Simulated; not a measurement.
# O3CaBa2W, r2SCAN: a self-consistent calculation at fixed positions

Program: an electronic-structure code (development build), plane waves with its own PAW datasets. The system is an isolated atom, molecule or cluster in a periodic box.

## Input

Lengths are in Å, energies in eV and positions fractional. Keys for the starting density, mixing and convergence are left out.

```yaml
crystal:
  lattice:
    - [14.13534, 0.0, 0.0]
    - [0.0, 14.13534, 0.0]
    - [0.0, 0.0, 14.13534]
  atoms:
    - { symbol: O, position: [0.384187523, 0.588859755, 0.367016739] }
    - { symbol: O, position: [0.5, 0.5, 0.5] }
    - { symbol: Ca, position: [0.594755663, 0.378291616, 0.5] }
    - { symbol: Ba, position: [0.594755663, 0.588859755, 0.350915627] }
    - { symbol: Ba, position: [0.594755663, 0.588859755, 0.649084373] }
    - { symbol: O, position: [0.384187523, 0.588859755, 0.632983261] }
    - { symbol: W, position: [0.384187523, 0.588859755, 0.5] }
kpoints:
  mp_grid: { grid: [1, 1, 1], shift: [0.0, 0.0, 0.0] }
magnetization:
  spin_polarized: false
scf:
  occupations: { method: fermi_dirac, width: 0.0959 }
  lower_state_search: "off"
hamiltonian:
  pseudopotentials: { kind: paw }
  xc: r2scan
basis:
  ecutwfc: 500
```

## Result

- Free energy: -25849.6620 eV per cell, -3692.8089 eV per atom (its zero depends on the PAW datasets)
- Energy extrapolated to zero smearing: -25849.5166 eV per cell
- Valence electrons: 62
- k-points at the start of the run: 1
- Spin: not polarised

Electrons near each atom are the smooth valence density's integral over a sphere (radii in Å: O 0.95, Ca 1.40, Ba 1.40, W 1.40). The spheres may overlap, only waves up to 11 Å⁻¹ are summed, and the values aren't ionic charges.

| Atom | Electrons |
|---|---|
| O 1 | 5.63 |
| O 2 | 5.65 |
| Ca 3 | 8.41 |
| Ba 4 | 7.30 |
| Ba 5 | 7.30 |
| O 6 | 5.63 |
| W 7 | 12.65 |

Long-wave Fourier components of the smooth valence density, as its integral over the cell times exp(-iG·r), in electrons:

| h k l | d, Å | Re | Im |
|---|---|---|---|
| 0 0 1 | 14.135 | -48.5 | 0.00 |
| 0 1 0 | 14.135 | -50.4 | 16.6 |
| 1 0 0 | 14.135 | -48.3 | -1.72 |
| 0 1 1 | 9.995 | 39.5 | -10.4 |
| 0 1 -1 | 9.995 | 39.5 | -10.4 |
| 1 0 1 | 9.995 | 38.0 | 2.95 |
| 1 0 -1 | 9.995 | 38.0 | 2.95 |
| 1 1 0 | 9.995 | 47.1 | -9.94 |
| 1 -1 0 | 9.995 | 32.0 | 14.6 |
| 1 1 1 | 8.161 | -38.9 | 4.27 |
| 1 1 -1 | 8.161 | -38.9 | 4.27 |
| 1 -1 1 | 8.161 | -23.4 | -10.7 |
| 1 -1 -1 | 8.161 | -23.4 | -10.7 |
| 0 0 2 | 7.068 | 21.1 | 0.00 |

This state isn't known to be the ground state.
